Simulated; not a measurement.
# YCl6LiCs2, BLYP: a self-consistent calculation at fixed positions

Program: an electronic-structure code (development build), plane waves with its own PAW datasets. The cell is strained, with displaced atoms. It was generated, and needn't be a real material.

## Input

Lengths are in Å, energies in eV and positions fractional. Keys for the starting density, mixing and convergence are left out.

```yaml
crystal:
  lattice:
    - [0.031986, 5.232324, 5.202331]
    - [5.206471, 0.024761, 5.209556]
    - [5.168685, 5.201763, 0.062547]
  atoms:
    - { symbol: "Y", position: [0.018589, 0.018841, 0.981343] }
    - { symbol: Cl, position: [0.770268, 0.252213, 0.241722] }
    - { symbol: Cl, position: [0.267574, 0.73046, 0.241035] }
    - { symbol: Cl, position: [0.257177, 0.718465, 0.756649] }
    - { symbol: Cl, position: [0.720781, 0.280686, 0.766553] }
    - { symbol: Cl, position: [0.259159, 0.267469, 0.752432] }
    - { symbol: Cl, position: [0.749727, 0.775213, 0.247268] }
    - { symbol: Li, position: [0.475584, 0.489055, 0.51416] }
    - { symbol: Cs, position: [0.230702, 0.247289, 0.275876] }
    - { symbol: Cs, position: [0.747377, 0.744214, 0.766991] }
kpoints:
  mp_grid: { grid: [3, 3, 3], shift: [0.5, 0.5, 0.5] }
magnetization:
  spin_polarized: false
scf:
  occupations: { method: methfessel_paxton, width: 0.0166 }
  lower_state_search: "off"
hamiltonian:
  pseudopotentials: { kind: paw }
  xc: blyp
basis:
  ecutwfc: 420
```

## Result

- Free energy: -21974.0075 eV per cell, -2197.4008 eV per atom (its zero depends on the PAW datasets)
- Energy extrapolated to zero smearing: -21974.0075 eV per cell
- Valence electrons: 74
- k-points at the start of the run: 14
- Spin: not polarised

Electrons near each atom are the smooth valence density's integral over a sphere (radii in Å: Y 1.40, Cl 1.28, Li 1.40, Cs 1.40). The spheres may overlap, only waves up to 11 Å⁻¹ are summed, and the values aren't ionic charges.

| Atom | Electrons |
|---|---|
| Y 1 | 8.84 |
| Cl 2 | 6.27 |
| Cl 3 | 6.26 |
| Cl 4 | 6.25 |
| Cl 5 | 6.25 |
| Cl 6 | 6.30 |
| Cl 7 | 6.25 |
| Li 8 | 2.74 |
| Cs 9 | 6.68 |
| Cs 10 | 6.69 |

Long-wave Fourier components of the smooth valence density, as its integral over the cell times exp(-iG·r), in electrons:

| h k l | d, Å | Re | Im |
|---|---|---|---|
| 1 1 1 | 6.031 | 5.58 | -1.24 |
| 0 1 0 | 5.993 | 3.11 | -1.18 |
| 1 0 0 | 5.982 | 5.18 | -1.34 |
| 0 0 1 | 5.935 | 7.44 | 1.18 |
| 1 0 1 | 5.204 | 9.69 | -0.43 |
| 1 1 0 | 5.174 | 9.52 | -0.55 |
| 0 1 1 | 5.171 | 9.41 | -2.06 |
| 2 1 1 | 3.689 | 7.48 | 0.26 |
| 1 2 1 | 3.683 | 7.77 | 0.02 |
| 1 -1 0 | 3.671 | 8.12 | 2.50 |
| 1 1 2 | 3.666 | 7.58 | -2.57 |
| 0 1 -1 | 3.650 | 7.29 | 2.28 |
| 1 0 -1 | 3.633 | 7.00 | 2.33 |
| 2 1 2 | 3.147 | 2.49 | -0.93 |

This state isn't known to be the ground state.
